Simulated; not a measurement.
# P6Tl6Pr2, PBE: a self-consistent calculation at fixed positions

Program: an electronic-structure code (development build), plane waves with its own PAW datasets. The cell is a known structure type with other elements put in, then strained and with its atoms displaced. It was generated, and needn't be a real material.

## Input

Lengths are in Å, energies in eV and positions fractional. Keys for the starting density, mixing and convergence are left out.

```yaml
crystal:
  lattice:
    - [2.378378, 4.006266, 0.100947]
    - [-2.25429, 3.934624, 0.122751]
    - [-0.10768, 0.637828, 22.372148]
  atoms:
    - { symbol: P, position: [0.308044, 0.34402, 0.588287] }
    - { symbol: P, position: [0.654742, 0.665233, 0.084575] }
    - { symbol: P, position: [0.365289, 0.318738, 0.919234] }
    - { symbol: P, position: [0.647002, 0.654265, 0.41584] }
    - { symbol: Tl, position: [0.308226, 0.354346, 0.13727] }
    - { symbol: Tl, position: [0.696882, 0.669631, 0.626777] }
    - { symbol: Tl, position: [0.350096, 0.293138, 0.374719] }
    - { symbol: Tl, position: [0.647754, 0.719391, 0.87014] }
    - { symbol: Tl, position: [0.347791, 0.318634, 0.754885] }
    - { symbol: Tl, position: [0.673929, 0.667649, 0.252916] }
    - { symbol: P, position: [0.367554, 0.317465, 0.246936] }
    - { symbol: P, position: [0.702915, 0.661634, 0.747607] }
    - { symbol: Pr, position: [0.991159, 0.020663, 0.001013] }
    - { symbol: Pr, position: [0.978574, 0.961983, 0.499767] }
kpoints:
  mp_grid: { grid: [5, 5, 1], shift: [0.0, 0.0, 0.0] }
magnetization:
  spin_polarized: false
scf:
  occupations: { method: fermi_dirac }
  lower_state_search: "off"
hamiltonian:
  pseudopotentials: { kind: paw }
  xc: pbe
basis:
  ecutwfc: 420
```

## Result

- Free energy: -87067.2799 eV per cell, -6219.0914 eV per atom (its zero depends on the PAW datasets)
- Energy extrapolated to zero smearing: -87066.6714 eV per cell
- Valence electrons: 134
- k-points at the start of the run: 13
- Spin: not polarised

Electrons near each atom are the smooth valence density's integral over a sphere (radii in Å: P 1.39, Tl 1.40, Pr 1.40). The spheres may overlap, only waves up to 11 Å⁻¹ are summed, and the values aren't ionic charges.

| Atom | Electrons |
|---|---|
| P 1 | 4.31 |
| P 2 | 4.25 |
| P 3 | 4.31 |
| P 4 | 4.31 |
| Tl 5 | 11.32 |
| Tl 6 | 11.32 |
| Tl 7 | 11.30 |
| Tl 8 | 11.30 |
| Tl 9 | 11.30 |
| Tl 10 | 11.32 |
| P 11 | 4.50 |
| P 12 | 4.40 |
| Pr 13 | 10.27 |
| Pr 14 | 10.29 |

Long-wave Fourier components of the smooth valence density, as its integral over the cell times exp(-iG·r), in electrons:

| h k l | d, Å | Re | Im |
|---|---|---|---|
| 0 0 1 | 22.344 | -0.60 | -0.41 |
| 0 0 2 | 11.172 | -3.65 | 0.67 |
| 0 0 3 | 7.448 | -1.93 | 0.82 |
| 0 0 4 | 5.586 | -1.62 | 0.95 |
| 0 0 5 | 4.469 | 4.61 | 0.32 |
| 1 0 0 | 4.055 | -19.7 | 2.60 |
| 1 0 1 | 4.003 | -8.18 | -1.47 |
| 1 0 -1 | 3.976 | 6.66 | -2.18 |
| 1 1 0 | 3.964 | -24.3 | 3.90 |
| 0 1 0 | 3.945 | -15.3 | 1.01 |
| 1 1 1 | 3.942 | 6.04 | -4.25 |
| 0 1 1 | 3.910 | -6.88 | 0.38 |
| 1 1 -1 | 3.866 | -3.05 | -0.48 |
| 0 1 -1 | 3.860 | 7.99 | -3.33 |

This state isn't known to be the ground state.
